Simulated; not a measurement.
# TbS2Co, PBE: a self-consistent calculation at fixed positions

Program: an electronic-structure code (development build), plane waves with its own PAW datasets. The cell is a known structure type with other elements put in, then strained and with its atoms displaced. It was generated, and needn't be a real material.

## Input

Lengths are in Å, energies in eV and positions fractional. Keys for the starting density, mixing and convergence are left out.

```yaml
crystal:
  lattice:
    - [1.876778, 3.247452, -0.0056]
    - [-1.871198, 3.244231, -0.009341]
    - [-1.866067, 1.064213, 7.010851]
  atoms:
    - { symbol: Tb, position: [0.5248, 0.933942, 0.495933], spin: 6, spin_axis: [1.0, 0.0, 0.0] }
    - { symbol: S, position: [0.246341, 0.481689, 0.700997] }
    - { symbol: S, position: [0.835491, 0.408562, 0.305283] }
    - { symbol: Co, position: [0.969804, 0.002335, 0.000251], spin: 3, spin_axis: [-0.5, 0.86602, 0.0] }
kpoints:
  mp_grid: { grid: [6, 6, 3], shift: [0.5, 0.0, 0.5] }
magnetization:
  noncollinear: true
  spin_orbit: false
scf:
  occupations: { method: fermi_dirac }
hamiltonian:
  pseudopotentials: { kind: paw }
  xc: pbe
basis:
  ecutwfc: 420
```

## Result

- Free energy: -16876.0920 eV per cell, -4219.0230 eV per atom (its zero depends on the PAW datasets)
- Energy extrapolated to zero smearing: -16876.0105 eV per cell
- Valence electrons: 48
- k-points at the start of the run: 54
- Spin: spinor wavefunctions
- Total spin moment of the cell: about (7.5, 2.8, 0.0) μB

Electrons near each atom are the smooth valence density's integral over a sphere (radii in Å: Tb 1.40, S 1.32, Co 1.39). The spheres may overlap, only waves up to 11 Å⁻¹ are summed, and the values aren't ionic charges. The spin moments are the program's own, under a smooth weight round each atom that overlaps its neighbours', so an atom can show some of a neighbour's spin and they needn't add up to the total.

| Atom | Electrons | Spin moment (x, y, z), μB |
|---|---|---|
| Tb 1 | 17.09 | 5.31, 1.92, 0.00 |
| S 2 | 5.46 | 0.06, 0.02, 0.00 |
| S 3 | 5.53 | 0.07, 0.03, 0.00 |
| Co 4 | 15.73 | 1.79, 0.70, 0.00 |

Long-wave Fourier components of the smooth valence density, as its integral over the cell times exp(-iG·r), in electrons:

| h k l | d, Å | Re | Im |
|---|---|---|---|
| 0 0 1 | 7.015 | -4.41 | -0.38 |
| 0 0 2 | 3.508 | 21.0 | 0.83 |
| 1 1 0 | 3.210 | 0.68 | -0.91 |
| 1 0 0 | 3.210 | 2.31 | 3.90 |
| 0 1 1 | 3.204 | 2.50 | -5.20 |
| 1 0 -1 | 3.104 | 18.6 | 1.64 |
| 0 1 0 | 3.103 | 18.4 | 2.71 |
| 1 1 1 | 3.098 | 18.7 | 5.19 |
| 1 1 -1 | 2.768 | 26.7 | 5.09 |
| 1 0 1 | 2.763 | 26.0 | -0.16 |
| 0 1 2 | 2.756 | 25.5 | 5.84 |
| 0 1 -1 | 2.574 | 4.17 | -3.27 |
| 1 0 -2 | 2.572 | 2.87 | 3.98 |
| 1 1 2 | 2.565 | 4.32 | -1.00 |

This state isn't known to be the ground state. An open f shell has many self-consistent states, and a run often ends in a higher one.
